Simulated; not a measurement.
# NiAgO2, B3LYP: a self-consistent calculation at fixed positions

Program: an electronic-structure code (development build), plane waves with its own PAW datasets. The cell is strained, with displaced atoms. It was generated, and needn't be a real material.

## Input

Lengths are in Å, energies in eV and positions fractional. Keys for the starting density, mixing and convergence are left out.

```yaml
crystal:
  lattice:
    - [2.958446, -0.067142, -0.000376]
    - [-1.537369, 2.636484, -0.103114]
    - [0.037981, -1.983796, 6.267969]
  atoms:
    - { symbol: Ni, position: [0.514118, 0.997582, 0.497634], spin: 2.0 }
    - { symbol: Ag, position: [0.998118, 0.009416, 0.000597] }
    - { symbol: O, position: [0.120203, 0.227196, 0.346105] }
    - { symbol: O, position: [0.877659, 0.769593, 0.657573] }
kpoints:
  mp_grid: { grid: [4, 4, 2], shift: [0, 0, 0] }
magnetization:
  spin_polarized: true
scf:
  occupations: { method: methfessel_paxton, width: 0.2068 }
hamiltonian:
  pseudopotentials: { kind: paw }
  xc: b3lyp
basis:
  ecutwfc: 420
```

## Result

The hybrid ran on the mesh above. Its free energy and density were then corrected to a 7×7×3 mesh, by adding the change that a BLYP run showed between the two meshes.

- Free energy: -14586.1342 eV per cell, -3646.5335 eV per atom (its zero depends on the PAW datasets)
- Valence electrons: 49
- k-points at the start of the run: 20
- Spin: collinear
- Total spin moment of the cell: about 0.9 μB

Electrons near each atom are the smooth valence density's integral over a sphere (radii in Å: Ni 1.38, Ag 1.40, O 0.95). The spheres may overlap, only waves up to 11 Å⁻¹ are summed, and the values aren't ionic charges. The spin moments are the program's own, from other spheres that don't overlap.

| Atom | Electrons | Spin moment, μB |
|---|---|---|
| Ni 1 | 18.18 | 0.90 |
| Ag 2 | 18.07 | 0.00 |
| O 3 | 5.69 | 0.04 |
| O 4 | 5.68 | 0.03 |

Long-wave Fourier components of the smooth valence density, as its integral over the cell times exp(-iG·r), in electrons:

| h k l | d, Å | Re | Im |
|---|---|---|---|
| 0 0 1 | 6.184 | -5.81 | -0.23 |
| 0 0 2 | 3.092 | 23.1 | 0.38 |
| 0 1 -1 | 2.598 | 4.77 | -0.49 |
| 1 -1 0 | 2.581 | 5.01 | 2.06 |
| 1 -1 1 | 2.546 | 23.9 | -0.36 |
| 1 0 0 | 2.484 | 4.24 | 1.23 |
| 1 0 -1 | 2.458 | 24.0 | -1.05 |
| 0 1 0 | 2.449 | 23.7 | -0.44 |
| 0 1 -2 | 2.345 | 14.8 | -0.93 |
| 1 -1 -1 | 2.245 | 14.4 | -0.69 |
| 1 -1 2 | 2.179 | -7.53 | 1.58 |
| 1 0 1 | 2.177 | 13.9 | -0.72 |
| 1 0 -2 | 2.126 | -7.70 | 1.30 |
| 0 0 3 | 2.062 | 4.38 | -0.80 |

This state isn't known to be the ground state.
